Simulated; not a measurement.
# Lu2BrO2, r2SCAN: a self-consistent calculation at fixed positions

Program: an electronic-structure code (development build), plane waves with its own PAW datasets. The cell is a crystal's, with a point defect. It was generated, and needn't be a real material.

## Input

Lengths are in Å, energies in eV and positions fractional. Keys for the starting density, mixing and convergence are left out.

```yaml
crystal:
  lattice:
    - [3.746857, 0.007312, 0.005731]
    - [0.007312, 3.744094, 0.001458]
    - [0.012718, 0.003235, 8.321321]
  atoms:
    - { symbol: Lu, position: [0.74239, 0.761199, 0.362235] }
    - { symbol: Lu, position: [0.246726, 0.23242, 0.635409] }
    - { symbol: Br, position: [0.240954, 0.249438, 0.169075] }
    - { symbol: O, position: [0.747892, 0.264746, 0.496919] }
    - { symbol: O, position: [0.2539, 0.741709, 0.493938] }
kpoints:
  mp_grid: { grid: [5, 5, 2], shift: [0.0, 0.0, 0.0] }
magnetization:
  spin_polarized: false
scf:
  occupations: { method: fermi_dirac, width: 0.0775 }
  lower_state_search: "off"
hamiltonian:
  pseudopotentials: { kind: paw }
  xc: r2scan
basis:
  ecutwfc: 500
```

## Result

- Free energy: -33426.8078 eV per cell, -6685.3616 eV per atom (its zero depends on the PAW datasets)
- Energy extrapolated to zero smearing: -33426.7921 eV per cell
- Valence electrons: 69
- k-points at the start of the run: 26
- Spin: not polarised

Electrons near each atom are the smooth valence density's integral over a sphere (radii in Å: Lu 1.40, Br 1.40, O 0.95). The spheres may overlap, only waves up to 11 Å⁻¹ are summed, and the values aren't ionic charges.

| Atom | Electrons |
|---|---|
| Lu 1 | 23.05 |
| Lu 2 | 22.95 |
| Br 3 | 6.15 |
| O 4 | 5.83 |
| O 5 | 5.84 |

Long-wave Fourier components of the smooth valence density, as its integral over the cell times exp(-iG·r), in electrons:

| h k l | d, Å | Re | Im |
|---|---|---|---|
| 0 0 1 | 8.321 | -39.2 | -6.01 |
| 0 0 2 | 4.161 | 2.60 | -3.11 |
| 1 0 0 | 3.747 | -0.48 | -3.99 |
| 0 1 0 | 3.744 | 2.74 | -3.89 |
| 1 0 1 | 3.420 | 25.1 | -0.73 |
| 0 1 1 | 3.415 | 23.1 | -1.03 |
| 0 1 -1 | 3.413 | -26.0 | -2.09 |
| 1 0 -1 | 3.413 | -23.9 | -2.27 |
| 1 0 2 | 2.788 | -34.8 | -0.40 |
| 0 1 2 | 2.784 | -35.8 | 0.13 |
| 0 1 -2 | 2.782 | 33.7 | 1.51 |
| 1 0 -2 | 2.780 | 34.3 | 2.07 |
| 0 0 3 | 2.774 | 16.6 | 0.11 |
| 1 1 0 | 2.654 | -25.5 | -2.08 |

This state isn't known to be the ground state.
